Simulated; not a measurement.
# Sr4N8Cr2, a composed functional: a self-consistent calculation at fixed positions

Program: an electronic-structure code (development build), plane waves with its own PAW datasets. The cell is a known structure type with other elements put in, then strained and with its atoms displaced. It was generated, and needn't be a real material.

## Input

Lengths are in Å, energies in eV and positions fractional. Keys for the starting density, mixing and convergence are left out.

```yaml
crystal:
  lattice:
    - [3.190806, 5.028789, -0.0052]
    - [3.226098, -5.051152, 0.021472]
    - [-0.019833, 0.0206, -7.847772]
  atoms:
    - { symbol: Sr, position: [0.189022, 0.806921, 0.753315] }
    - { symbol: Sr, position: [0.816585, 0.187355, 0.248453] }
    - { symbol: "N", position: [0.723338, 0.812693, 0.75069] }
    - { symbol: "N", position: [0.273039, 0.189014, 0.250799] }
    - { symbol: "N", position: [0.813597, 0.728899, 0.250623] }
    - { symbol: "N", position: [0.185846, 0.271489, 0.755133] }
    - { symbol: "N", position: [0.240148, 0.749389, 0.439983] }
    - { symbol: "N", position: [0.754722, 0.252279, 0.937132] }
    - { symbol: "N", position: [0.749003, 0.253777, 0.562988] }
    - { symbol: "N", position: [0.246328, 0.749028, 0.066484] }
    - { symbol: Sr, position: [0.506029, 0.497751, 0.998468] }
    - { symbol: Sr, position: [0.501438, 0.502993, 0.505852] }
    - { symbol: Cr, position: [0.854135, 0.146793, 0.753608] }
    - { symbol: Cr, position: [0.148956, 0.852408, 0.249624] }
kpoints:
  mp_grid: { grid: [4, 4, 3], shift: [0.0, 0.5, 0.5] }
magnetization:
  spin_polarized: false
scf:
  occupations: { method: fermi_dirac }
  lower_state_search: "off"
hamiltonian:
  pseudopotentials: { kind: paw }
  xc:
    exchange: { pbe: { weight: 1.0, kappa: 1.059, mu: 0.2298 } }
    correlation: lda
basis:
  ecutwfc: 420
```

## Result

- Free energy: -24347.5294 eV per cell, -1739.1092 eV per atom (its zero depends on the PAW datasets)
- Energy extrapolated to zero smearing: -24347.2964 eV per cell
- Valence electrons: 108
- k-points at the start of the run: 24
- Spin: not polarised

Electrons near each atom are the smooth valence density's integral over a sphere (radii in Å: Sr 1.40, N 1.02, Cr 1.40). The spheres may overlap, only waves up to 11 Å⁻¹ are summed, and the values aren't ionic charges.

| Atom | Electrons |
|---|---|
| Sr 1 | 8.04 |
| Sr 2 | 8.04 |
| N 3 | 4.76 |
| N 4 | 4.73 |
| N 5 | 4.75 |
| N 6 | 4.77 |
| N 7 | 4.73 |
| N 8 | 4.77 |
| N 9 | 4.69 |
| N 10 | 4.77 |
| Sr 11 | 8.09 |
| Sr 12 | 8.08 |
| Cr 13 | 15.00 |
| Cr 14 | 15.07 |

Long-wave Fourier components of the smooth valence density, as its integral over the cell times exp(-iG·r), in electrons:

| h k l | d, Å | Re | Im |
|---|---|---|---|
| 0 0 1 | 7.848 | 0.65 | 0.37 |
| 0 1 0 | 5.430 | 6.99 | 0.15 |
| 1 0 0 | 5.396 | 7.93 | 0.11 |
| 1 -1 0 | 5.040 | -4.82 | -0.11 |
| 0 1 -1 | 4.480 | -12.7 | -0.02 |
| 0 1 1 | 4.451 | 13.2 | -1.02 |
| 1 0 -1 | 4.449 | 13.4 | 0.80 |
| 1 0 1 | 4.443 | -12.8 | -0.28 |
| 1 -1 1 | 4.251 | -21.3 | 0.39 |
| 1 -1 -1 | 4.231 | 21.1 | 0.06 |
| 0 0 2 | 3.924 | -26.3 | 0.38 |
| 1 1 0 | 3.208 | 40.0 | -0.32 |
| 0 1 -2 | 3.191 | -27.7 | -0.67 |
| 1 0 -2 | 3.176 | -26.7 | -0.37 |

This state isn't known to be the ground state.
